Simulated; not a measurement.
# Ca2BiSiGa6, a composed functional +U: a self-consistent calculation at fixed positions

Program: an electronic-structure code (development build), plane waves with its own PAW datasets. The cell is a known structure type with other elements put in, at an estimated volume. It was generated, and needn't be a real material.

## Input

Lengths are in Å, energies in eV and positions fractional. Keys for the starting density, mixing and convergence are left out.

```yaml
crystal:
  lattice:
    - [0.0, 4.346141, 4.346141]
    - [4.346141, 0.0, 4.346141]
    - [4.346141, 4.346141, 0.0]
  atoms:
    - { symbol: Ca, position: [0.25, 0.25, 0.25] }
    - { symbol: Ca, position: [0.75, 0.75, 0.75] }
    - { symbol: Bi, position: [0.0, 0.0, 0.0] }
    - { symbol: Si, position: [0.5, 0.5, 0.5] }
    - { symbol: Ga, position: [0.75, 0.25, 0.25] }
    - { symbol: Ga, position: [0.25, 0.75, 0.25] }
    - { symbol: Ga, position: [0.25, 0.75, 0.75] }
    - { symbol: Ga, position: [0.75, 0.25, 0.75] }
    - { symbol: Ga, position: [0.25, 0.25, 0.75] }
    - { symbol: Ga, position: [0.75, 0.75, 0.25] }
kpoints:
  mp_grid: { grid: [4, 4, 4], shift: [0.0, 0.0, 0.0] }
magnetization:
  spin_polarized: false
scf:
  occupations: { method: methfessel_paxton, width: 0.0205 }
  lower_state_search: "off"
hamiltonian:
  pseudopotentials: { kind: paw }
  xc:
    exchange: { pbe: { weight: 1.0, kappa: 0.545, mu: 0.1193 } }
    correlation: pbesol
  hubbard:
    projectors: all-electron-ortho-atomic
    sites: [{ species: Ga, l: d, u_eff: 8.66 }]
basis:
  ecutwfc: 420
```

## Result

- Free energy: -38852.1361 eV per cell, -3885.2136 eV per atom (its zero depends on the PAW datasets)
- Energy extrapolated to zero smearing: -38852.1358 eV per cell
- Valence electrons: 117
- k-points at the start of the run: 8
- Spin: not polarised

Electrons near each atom are the smooth valence density's integral over a sphere (radii in Å: Ca 1.40, Bi 1.40, Si 1.40, Ga 1.40). The spheres may overlap, only waves up to 11 Å⁻¹ are summed, and the values aren't ionic charges.

| Atom | Electrons |
|---|---|
| Ca 1 | 8.62 |
| Ca 2 | 8.62 |
| Bi 3 | 14.58 |
| Si 4 | 4.77 |
| Ga 5 | 12.79 |
| Ga 6 | 12.79 |
| Ga 7 | 12.79 |
| Ga 8 | 12.79 |
| Ga 9 | 12.79 |
| Ga 10 | 12.79 |

Eigenvalues of the Hubbard occupation matrices (for one spin):

- Ga 5 3d: 1.00 1.00 1.00 1.00 1.00
- Ga 6 3d: 1.00 1.00 1.00 1.00 1.00
- Ga 7 3d: 1.00 1.00 1.00 1.00 1.00
- Ga 8 3d: 1.00 1.00 1.00 1.00 1.00
- Ga 9 3d: 1.00 1.00 1.00 1.00 1.00
- Ga 10 3d: 1.00 1.00 1.00 1.00 1.00

Long-wave Fourier components of the smooth valence density, as its integral over the cell times exp(-iG·r), in electrons:

| h k l | d, Å | Re | Im |
|---|---|---|---|
| 0 0 1 | 5.019 | 8.89 | 0.00 |
| 0 1 0 | 5.019 | 8.89 | 0.00 |
| 1 0 0 | 5.019 | 8.89 | 0.00 |
| 1 1 1 | 5.019 | 8.89 | 0.00 |
| 0 1 1 | 4.346 | 19.8 | 0.00 |
| 1 0 1 | 4.346 | 19.8 | 0.00 |
| 1 1 0 | 4.346 | 19.8 | 0.00 |
| 0 1 -1 | 3.073 | 2.22 | 0.00 |
| 1 0 -1 | 3.073 | 2.22 | 0.00 |
| 1 1 2 | 3.073 | 2.22 | 0.00 |
| 1 2 1 | 3.073 | 2.22 | 0.00 |
| 1 -1 0 | 3.073 | 2.22 | 0.00 |
| 2 1 1 | 3.073 | 2.22 | 0.00 |
| 0 1 2 | 2.621 | 6.02 | 0.00 |

This state isn't known to be the ground state.
